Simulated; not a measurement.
# Fe4Li4As4, LDA: a self-consistent calculation at fixed positions

Program: an electronic-structure code (development build), plane waves with its own PAW datasets. The cell is a slab in vacuum. It was generated, and needn't be a real material.

## Input

Lengths are in Å, energies in eV and positions fractional. Keys for the starting density, mixing and convergence are left out.

```yaml
crystal:
  lattice:
    - [8.454371, 0.0, 0.0]
    - [-0.072175, 6.349626, 0.0]
    - [0.0, 0.0, 19.6554627]
  atoms:
    - { symbol: Fe, position: [0.100497, 0.002853, 0.43244975] }
    - { symbol: Fe, position: [0.501266, 0.015207, 0.52273007] }
    - { symbol: Fe, position: [0.800565, 0.014171, 0.4784392] }
    - { symbol: Fe, position: [0.203055, 0.026219, 0.56713221] }
    - { symbol: Li, position: [0.299728, 0.772442, 0.47923285] }
    - { symbol: Li, position: [0.704949, 0.791881, 0.56755025] }
    - { symbol: Li, position: [0.59882, 0.250024, 0.43494137] }
    - { symbol: Li, position: [0.003897, 0.26285, 0.51981673] }
    - { symbol: As, position: [0.307266, 0.249122, 0.48437408] }
    - { symbol: As, position: [0.701855, 0.259363, 0.56527626] }
    - { symbol: As, position: [0.600278, 0.754121, 0.43576023] }
    - { symbol: As, position: [0.006136, 0.776815, 0.5193655] }
kpoints:
  mp_grid: { grid: [2, 3, 1], shift: [0.5, 0.5, 0.0] }
magnetization:
  spin_polarized: false
scf:
  occupations: { method: methfessel_paxton, width: 0.0221 }
  lower_state_search: "off"
hamiltonian:
  pseudopotentials: { kind: paw }
  xc: lda
efield:
  axis: 3
  dipole_correction: true
  amplitude: 0.022
basis:
  ecutwfc: 420
```

## Result

- Free energy: -37571.9793 eV per cell, -3130.9983 eV per atom (its zero depends on the PAW datasets)
- Energy extrapolated to zero smearing: -37571.9790 eV per cell
- Valence electrons: 136
- k-points at the start of the run: 3
- Spin: not polarised

Electrons near each atom are the smooth valence density's integral over a sphere (radii in Å: Fe 1.40, Li 1.40, As 1.40). The spheres may overlap, only waves up to 11 Å⁻¹ are summed, and the values aren't ionic charges.

| Atom | Electrons |
|---|---|
| Fe 1 | 15.42 |
| Fe 2 | 15.72 |
| Fe 3 | 15.66 |
| Fe 4 | 15.48 |
| Li 5 | 2.87 |
| Li 6 | 2.70 |
| Li 7 | 2.70 |
| Li 8 | 2.82 |
| As 9 | 14.13 |
| As 10 | 13.93 |
| As 11 | 13.88 |
| As 12 | 14.09 |

Long-wave Fourier components of the smooth valence density, as the integral over the cell of the density times exp(-iG·r), in electrons:

| h k l | d, Å | Re | Im |
|---|---|---|---|
| 0 0 1 | 19.655 | -128 | 0.53 |
| 0 0 2 | 9.828 | 107 | -0.96 |
| 1 0 0 | 8.454 | -1.37 | 0.66 |
| 1 0 1 | 7.766 | 1.43 | -0.61 |
| 1 0 -1 | 7.766 | 1.12 | -0.39 |
| 0 0 3 | 6.552 | -77.7 | 1.25 |
| 1 0 2 | 6.409 | -1.41 | 0.32 |
| 1 0 -2 | 6.409 | -0.66 | -0.12 |
| 0 1 0 | 6.350 | 61.2 | -5.66 |
| 0 1 1 | 6.042 | -50.5 | 5.35 |
| 0 1 -1 | 6.042 | -65.3 | 5.37 |
| 0 1 2 | 5.333 | 35.8 | -4.60 |
| 0 1 -2 | 5.333 | 61.5 | -4.53 |
| 1 0 3 | 5.179 | 1.44 | 0.07 |

This state isn't known to be the ground state. Spin polarisation was switched off, and a magnetic state may lie much lower.
